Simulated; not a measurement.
# Cu7Cd2Yb2, PBE: a self-consistent calculation at fixed positions

Program: an electronic-structure code (development build), plane waves with its own PAW datasets. The cell is a crystal's, with a point defect. It was generated, and needn't be a real material.

## Input

Lengths are in Å, energies in eV and positions fractional. Keys for the starting density, mixing and convergence are left out.

```yaml
crystal:
  lattice:
    - [-3.42347, 7.162488, 3.41378]
    - [3.559027, 0.034753, 3.479832]
    - [3.521855, 3.594474, 0.071925]
  atoms:
    - { symbol: Cu, position: [0.189438, 0.575542, 0.358032] }
    - { symbol: Cu, position: [0.672772, 0.073477, 0.3578] }
    - { symbol: Cu, position: [0.437323, 0.806925, 0.376344] }
    - { symbol: Cu, position: [0.203155, 0.553343, 0.865367] }
    - { symbol: Cu, position: [0.689351, 0.078954, 0.855571] }
    - { symbol: Cu, position: [0.184909, 0.028153, 0.394432] }
    - { symbol: Cu, position: [0.680777, 0.551785, 0.344165] }
    - { symbol: Cd, position: [0.999511, 0.013238, 0.973018] }
    - { symbol: Cd, position: [0.512116, 0.490701, 0.986396] }
    - { symbol: Yb, position: [0.373722, 0.120347, 0.745927] }
    - { symbol: Yb, position: [0.876138, 0.641671, 0.754715] }
kpoints:
  mp_grid: { grid: [3, 4, 5], shift: [0.5, 0.5, 0.5] }
magnetization:
  spin_polarized: false
scf:
  occupations: { method: fermi_dirac }
  lower_state_search: "off"
hamiltonian:
  pseudopotentials: { kind: paw }
  xc: pbe
basis:
  ecutwfc: 420
```

## Result

- Free energy: -90475.7586 eV per cell, -8225.0690 eV per atom (its zero depends on the PAW datasets)
- Energy extrapolated to zero smearing: -90475.6038 eV per cell
- Valence electrons: 221
- k-points at the start of the run: 30
- Spin: not polarised

Electrons near each atom are the smooth valence density's integral over a sphere (radii in Å: Cu 1.40, Cd 1.40, Yb 1.40). The spheres may overlap, only waves up to 11 Å⁻¹ are summed, and the values aren't ionic charges.

| Atom | Electrons |
|---|---|
| Cu 1 | 18.75 |
| Cu 2 | 18.84 |
| Cu 3 | 18.94 |
| Cu 4 | 18.78 |
| Cu 5 | 18.76 |
| Cu 6 | 18.80 |
| Cu 7 | 18.81 |
| Cd 8 | 18.83 |
| Cd 9 | 18.86 |
| Yb 10 | 22.15 |
| Yb 11 | 22.16 |

Long-wave Fourier components of the smooth valence density, as its integral over the cell times exp(-iG·r), in electrons:

| h k l | d, Å | Re | Im |
|---|---|---|---|
| 1 0 0 | 8.012 | -20.2 | -7.26 |
| 0 1 1 | 4.277 | 3.67 | -12.6 |
| 1 0 1 | 4.275 | 8.57 | 23.5 |
| 0 1 0 | 4.175 | 7.26 | 14.9 |
| 1 1 1 | 4.112 | -7.61 | -5.10 |
| 1 -1 0 | 4.059 | -5.59 | -8.49 |
| 2 0 0 | 4.006 | -24.9 | -21.9 |
| 0 0 1 | 3.999 | -1.71 | 6.72 |
| 2 0 1 | 3.579 | -15.8 | 16.1 |
| 1 -1 -1 | 3.505 | 1.90 | 8.82 |
| 1 1 0 | 3.426 | 3.28 | 15.6 |
| 2 1 1 | 3.249 | 12.3 | -6.50 |
| 2 -1 0 | 3.242 | 19.8 | -2.30 |
| 1 0 -1 | 3.139 | 11.3 | -3.89 |

This state isn't known to be the ground state.
